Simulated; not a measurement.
# F6ZrV, PBE +U with spin-orbit coupling: a self-consistent calculation at fixed positions

Program: an electronic-structure code (development build), plane waves with its own PAW datasets. The cell matches entry 1532182 of the Crystallography Open Database, at 0.970 times its volume per atom.

## Input

Lengths are in Å, energies in eV and positions fractional. Keys for the starting density, mixing and convergence are left out.

```yaml
crystal:
  lattice:
    - [0.0, 4.01935517, 4.01935517]
    - [4.01935517, 0.0, 4.01935517]
    - [4.01935517, 4.01935517, 0.0]
  atoms:
    - { symbol: F, position: [0.24575, 0.75425, 0.24575] }
    - { symbol: F, position: [0.24575, 0.75425, 0.75425] }
    - { symbol: F, position: [0.75425, 0.24575, 0.75425] }
    - { symbol: F, position: [0.75425, 0.24575, 0.24575] }
    - { symbol: F, position: [0.24575, 0.24575, 0.75425] }
    - { symbol: F, position: [0.75425, 0.75425, 0.24575] }
    - { symbol: Zr, position: [0.0, 0.0, 0.0] }
    - { symbol: V, position: [0.5, 0.5, 0.5], spin: 2, spin_axis: [-0.38185, 0.84265, -0.37964] }
kpoints:
  mp_grid: { grid: [4, 4, 4], shift: [0.0, 0.0, 0.0] }
magnetization:
  noncollinear: true
  spin_orbit: true
scf:
  occupations: { method: fermi_dirac }
hamiltonian:
  pseudopotentials: { kind: paw_fr }
  xc: pbe
  hubbard: { projectors: atomic, sites: [{ species: V, l: d, u_eff: 6.16 }] }
basis:
  ecutwfc: 420
```

## Result

- Free energy: -11954.2111 eV per cell, -1494.2764 eV per atom (its zero depends on the PAW datasets)
- Energy extrapolated to zero smearing: -11954.2111 eV per cell
- Valence electrons: 67
- k-points at the start of the run: 36
- Spin: spinor wavefunctions
- Total spin moment of the cell: about (-1.1, 2.5, -1.1) μB

Electrons near each atom are the smooth valence density's integral over a sphere (radii in Å: F 0.96, Zr 1.40, V 1.40). The spheres may overlap, only waves up to 11 Å⁻¹ are summed, and the values aren't ionic charges. The spin moments are the program's own, under a smooth weight round each atom that overlaps its neighbours', so an atom can show some of a neighbour's spin and they needn't add up to the total.

| Atom | Electrons | Spin moment (x, y, z), μB |
|---|---|---|
| F 1 | 6.78 | -0.04, 0.10, -0.04 |
| F 2 | 6.78 | -0.04, 0.10, -0.04 |
| F 3 | 6.78 | -0.04, 0.10, -0.04 |
| F 4 | 6.78 | -0.04, 0.10, -0.04 |
| F 5 | 6.78 | -0.04, 0.10, -0.04 |
| F 6 | 6.78 | -0.04, 0.10, -0.04 |
| Zr 7 | 10.76 | -0.01, 0.02, -0.01 |
| V 8 | 12.32 | -0.94, 2.07, -0.93 |

Eigenvalues of the Hubbard occupation matrices (spin and orbital together):

- V 8 3d: 0.05 0.05 0.05 0.18 0.18 0.20 0.20 0.99 0.99 0.99

Long-wave Fourier components of the smooth valence density, as its integral over the cell times exp(-iG·r), in electrons:

| h k l | d, Å | Re | Im |
|---|---|---|---|
| 0 0 1 | 4.641 | -1.04 | 0.00 |
| 0 1 0 | 4.641 | -1.04 | 0.00 |
| 1 0 0 | 4.641 | -1.04 | 0.00 |
| 1 1 1 | 4.641 | -1.04 | 0.00 |
| 0 1 1 | 4.019 | 29.6 | 0.00 |
| 1 0 1 | 4.019 | 29.6 | 0.00 |
| 1 1 0 | 4.019 | 29.6 | 0.00 |
| 0 1 -1 | 2.842 | 2.86 | 0.00 |
| 1 0 -1 | 2.842 | 2.86 | 0.00 |
| 1 1 2 | 2.842 | 2.86 | 0.00 |
| 1 2 1 | 2.842 | 2.86 | 0.00 |
| 1 -1 0 | 2.842 | 2.86 | 0.00 |
| 2 1 1 | 2.842 | 2.86 | 0.00 |
| 0 1 2 | 2.424 | -2.90 | 0.00 |

This state isn't known to be the ground state.
